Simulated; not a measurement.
# La2Mg6Ag2As4Si2, a composed functional: a self-consistent calculation at fixed positions

Program: an electronic-structure code (development build), plane waves with its own PAW datasets. The cell is a stack of two films. It was generated, and needn't be a real material.

## Input

Lengths are in Å, energies in eV and positions fractional. Keys for the starting density, mixing and convergence are left out.

```yaml
crystal:
  lattice:
    - [5.464415, -0.008223, 0.002877]
    - [2.724205, 5.453638, -0.001953]
    - [0.007251, -0.008783, 13.972932]
  atoms:
    - { symbol: La, position: [0.655415, 0.731986, 0.096829] }
    - { symbol: La, position: [0.014226, 0.054097, 0.35472] }
    - { symbol: Mg, position: [0.319212, 0.392004, 0.225296] }
    - { symbol: Mg, position: [0.664182, 0.724654, 0.488055] }
    - { symbol: Mg, position: [0.005194, 0.055853, 0.161032] }
    - { symbol: Mg, position: [0.344743, 0.404132, 0.422361] }
    - { symbol: Mg, position: [0.330802, 0.400067, 0.030656] }
    - { symbol: Mg, position: [0.651339, 0.728015, 0.28806] }
    - { symbol: Ag, position: [0.149966, 0.413617, 0.726071] }
    - { symbol: Ag, position: [0.430989, 0.820688, 0.83143] }
    - { symbol: As, position: [0.564761, 0.122034, 0.772134] }
    - { symbol: As, position: [0.245518, 0.726075, 0.668348] }
    - { symbol: As, position: [0.933372, 0.324488, 0.561617] }
    - { symbol: As, position: [0.872281, 0.502967, 0.89125] }
    - { symbol: Si, position: [0.753337, 0.189359, 0.944427] }
    - { symbol: Si, position: [0.846754, 0.016597, 0.611838] }
kpoints:
  mp_grid: { grid: [4, 4, 2], shift: [0.5, 0.5, 0.5] }
magnetization:
  spin_polarized: false
scf:
  occupations: { method: fermi_dirac, width: 0.1441 }
  lower_state_search: "off"
hamiltonian:
  pseudopotentials: { kind: paw }
  xc: { exchange: { pbe: 0.87, rpbe: 0.13 }, correlation: lda }
basis:
  ecutwfc: 420
```

## Result

- Free energy: -60413.5236 eV per cell, -3775.8452 eV per atom (its zero depends on the PAW datasets)
- Energy extrapolated to zero smearing: -60413.1896 eV per cell
- Valence electrons: 188
- k-points at the start of the run: 16
- Spin: not polarised

Electrons near each atom are the smooth valence density's integral over a sphere (radii in Å: La 1.40, Mg 1.40, Ag 1.40, As 1.40, Si 1.40). The spheres may overlap, only waves up to 11 Å⁻¹ are summed, and the values aren't ionic charges.

| Atom | Electrons |
|---|---|
| La 1 | 8.28 |
| La 2 | 8.27 |
| Mg 3 | 8.88 |
| Mg 4 | 8.94 |
| Mg 5 | 8.96 |
| Mg 6 | 8.82 |
| Mg 7 | 9.02 |
| Mg 8 | 9.03 |
| Ag 9 | 18.35 |
| Ag 10 | 18.16 |
| As 11 | 14.21 |
| As 12 | 14.24 |
| As 13 | 14.24 |
| As 14 | 14.13 |
| Si 15 | 3.18 |
| Si 16 | 3.48 |

Long-wave Fourier components of the smooth valence density, as its integral over the cell times exp(-iG·r), in electrons:

| h k l | d, Å | Re | Im |
|---|---|---|---|
| 0 0 1 | 13.973 | -2.62 | 31.7 |
| 0 0 2 | 6.987 | -28.1 | 3.41 |
| 0 1 0 | 5.458 | -23.9 | -0.14 |
| 0 1 -1 | 5.086 | 2.89 | 11.7 |
| 0 1 1 | 5.082 | -0.08 | -4.16 |
| 1 0 0 | 4.892 | -4.62 | -11.4 |
| 1 1 0 | 4.880 | -19.9 | -11.8 |
| 0 0 3 | 4.658 | -13.9 | -10.8 |
| 1 0 1 | 4.620 | -0.47 | -0.05 |
| 1 0 -1 | 4.615 | -25.0 | 4.81 |
| 1 1 1 | 4.608 | -3.92 | -11.2 |
| 1 1 -1 | 4.607 | -10.6 | 13.9 |
| 0 1 -2 | 4.304 | -5.72 | -6.25 |
| 0 1 2 | 4.298 | -20.3 | -2.92 |

This state isn't known to be the ground state.
